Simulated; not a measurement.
# La2Os4, PBE: a self-consistent calculation at fixed positions

Program: an electronic-structure code (development build), plane waves with its own PAW datasets. The cell is disordered. It was generated, and needn't be a real material.

## Input

Lengths are in Å, energies in eV and positions fractional. Keys for the starting density, mixing and convergence are left out.

```yaml
crystal:
  lattice:
    - [4.793608, 0.825014, 1.297615]
    - [0.388998, 4.94829, 0.324511]
    - [0.391492, -0.147601, 5.10638]
  atoms:
    - { symbol: La, position: [0.529402, 0.691381, 0.25534] }
    - { symbol: La, position: [0.155865, 0.293139, 0.189074] }
    - { symbol: Os, position: [0.924454, 0.857235, 0.448761] }
    - { symbol: Os, position: [0.440517, 0.17744, 0.611316] }
    - { symbol: Os, position: [0.241109, 0.787364, 0.835776] }
    - { symbol: Os, position: [0.938317, 0.46189, 0.751555] }
kpoints:
  mp_grid: { grid: [4, 4, 4], shift: [0.0, 0.5, 0.0] }
magnetization:
  spin_polarized: false
scf:
  occupations: { method: fermi_dirac, width: 0.1065 }
  lower_state_search: "off"
hamiltonian:
  pseudopotentials: { kind: paw }
  xc: pbe
basis:
  ecutwfc: 420
```

## Result

- Free energy: -58032.6139 eV per cell, -9672.1023 eV per atom (its zero depends on the PAW datasets)
- Energy extrapolated to zero smearing: -58032.4939 eV per cell
- Valence electrons: 86
- k-points at the start of the run: 32
- Spin: not polarised

Electrons near each atom are the smooth valence density's integral over a sphere (radii in Å: La 1.40, Os 1.40). The spheres may overlap, only waves up to 11 Å⁻¹ are summed, and the values aren't ionic charges.

| Atom | Electrons |
|---|---|
| La 1 | 8.71 |
| La 2 | 8.74 |
| Os 3 | 15.16 |
| Os 4 | 15.17 |
| Os 5 | 14.91 |
| Os 6 | 15.12 |

Long-wave Fourier components of the smooth valence density, as its integral over the cell times exp(-iG·r), in electrons:

| h k l | d, Å | Re | Im |
|---|---|---|---|
| 0 0 1 | 4.841 | -12.7 | 13.8 |
| 0 1 0 | 4.806 | -0.37 | 7.69 |
| 1 0 0 | 4.604 | 8.79 | -11.1 |
| 1 0 1 | 4.060 | 6.78 | -5.73 |
| 1 1 0 | 3.850 | -8.60 | 2.46 |
| 0 1 -1 | 3.488 | -11.6 | 6.68 |
| 1 1 1 | 3.435 | 7.19 | -18.0 |
| 0 1 1 | 3.338 | -6.20 | -1.42 |
| 1 -1 0 | 2.969 | -5.33 | -10.1 |
| 1 0 -1 | 2.898 | -5.16 | -9.48 |
| 1 -1 1 | 2.849 | 3.08 | -13.0 |
| 1 1 -1 | 2.716 | 5.26 | -10.9 |
| 1 0 2 | 2.504 | -1.15 | 13.9 |
| 0 0 2 | 2.420 | -7.72 | 2.14 |

This state isn't known to be the ground state.
